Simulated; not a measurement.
# FeO2H2, r2SCANh: a self-consistent calculation at fixed positions

Program: an electronic-structure code (development build), plane waves with its own PAW datasets. The cell is a known structure type with other elements put in, at an estimated volume. It was generated, and needn't be a real material.

## Input

Lengths are in Å, energies in eV and positions fractional. Keys for the starting density, mixing and convergence are left out.

```yaml
crystal:
  lattice:
    - [1.59737367, 2.76672963, 0.0]
    - [-1.59737367, 2.76672963, 0.0]
    - [0.0, 0.0, 4.40383596]
  atoms:
    - { symbol: Fe, position: [0.0, 0.0, 0.0], spin: 4.0 }
    - { symbol: O, position: [0.3333, 0.3334, 0.226], spin: 0.0 }
    - { symbol: O, position: [0.6667, 0.6666, 0.774], spin: 0.0 }
    - { symbol: H, position: [0.3333, 0.3334, 0.446], spin: 0.0 }
    - { symbol: H, position: [0.6667, 0.6666, 0.554], spin: 0.0 }
kpoints:
  mp_grid: { grid: [6, 6, 4], shift: [0, 0, 0] }
magnetization:
  spin_polarized: true
scf:
  occupations: { method: fermi_dirac }
hamiltonian:
  pseudopotentials: { kind: paw }
  xc: r2scanh
basis:
  ecutwfc: 500
```

## Result

- Free energy: -5654.5568 eV per cell, -1130.9114 eV per atom (its zero depends on the PAW datasets)
- Energy extrapolated to zero smearing: -5654.5568 eV per cell
- Valence electrons: 30
- k-points at the start of the run: 47
- Spin: collinear
- Total spin moment of the cell: about 4.0 μB

Electrons near each atom are the smooth valence density's integral over a sphere (radii in Å: Fe 1.40, O 0.95, H 0.66). The spheres may overlap, only waves up to 11 Å⁻¹ are summed, and the values aren't ionic charges. The spin moments are the program's own, from other spheres that don't overlap.

| Atom | Electrons | Spin moment, μB |
|---|---|---|
| Fe 1 | 15.57 | 3.49 |
| O 2 | 5.94 | 0.06 |
| O 3 | 5.94 | 0.06 |
| H 4 | 1.05 | 0.00 |
| H 5 | 1.05 | 0.00 |

Long-wave Fourier components of the smooth valence density, as its integral over the cell times exp(-iG·r), in electrons:

| h k l | d, Å | Re | Im |
|---|---|---|---|
| 0 0 1 | 4.404 | 13.6 | 0.00 |
| 0 1 0 | 2.767 | 6.17 | 0.00 |
| 1 0 0 | 2.767 | 6.17 | 0.00 |
| 1 1 0 | 2.767 | 6.17 | 0.00 |
| 0 1 1 | 2.343 | 2.91 | 0.00 |
| 0 1 -1 | 2.343 | 16.1 | 0.00 |
| 1 0 1 | 2.343 | 2.91 | 0.00 |
| 1 0 -1 | 2.343 | 16.1 | 0.00 |
| 1 1 1 | 2.343 | 16.1 | 0.00 |
| 1 1 -1 | 2.343 | 2.91 | 0.00 |
| 0 0 2 | 2.202 | 2.92 | 0.00 |
| 0 1 2 | 1.723 | 8.36 | 0.00 |
| 0 1 -2 | 1.723 | 10.2 | 0.00 |
| 1 0 2 | 1.723 | 8.36 | 0.00 |

This state isn't known to be the ground state. A hybrid can settle in a wrong state on a partly filled d or f shell, so these values are doubtful.
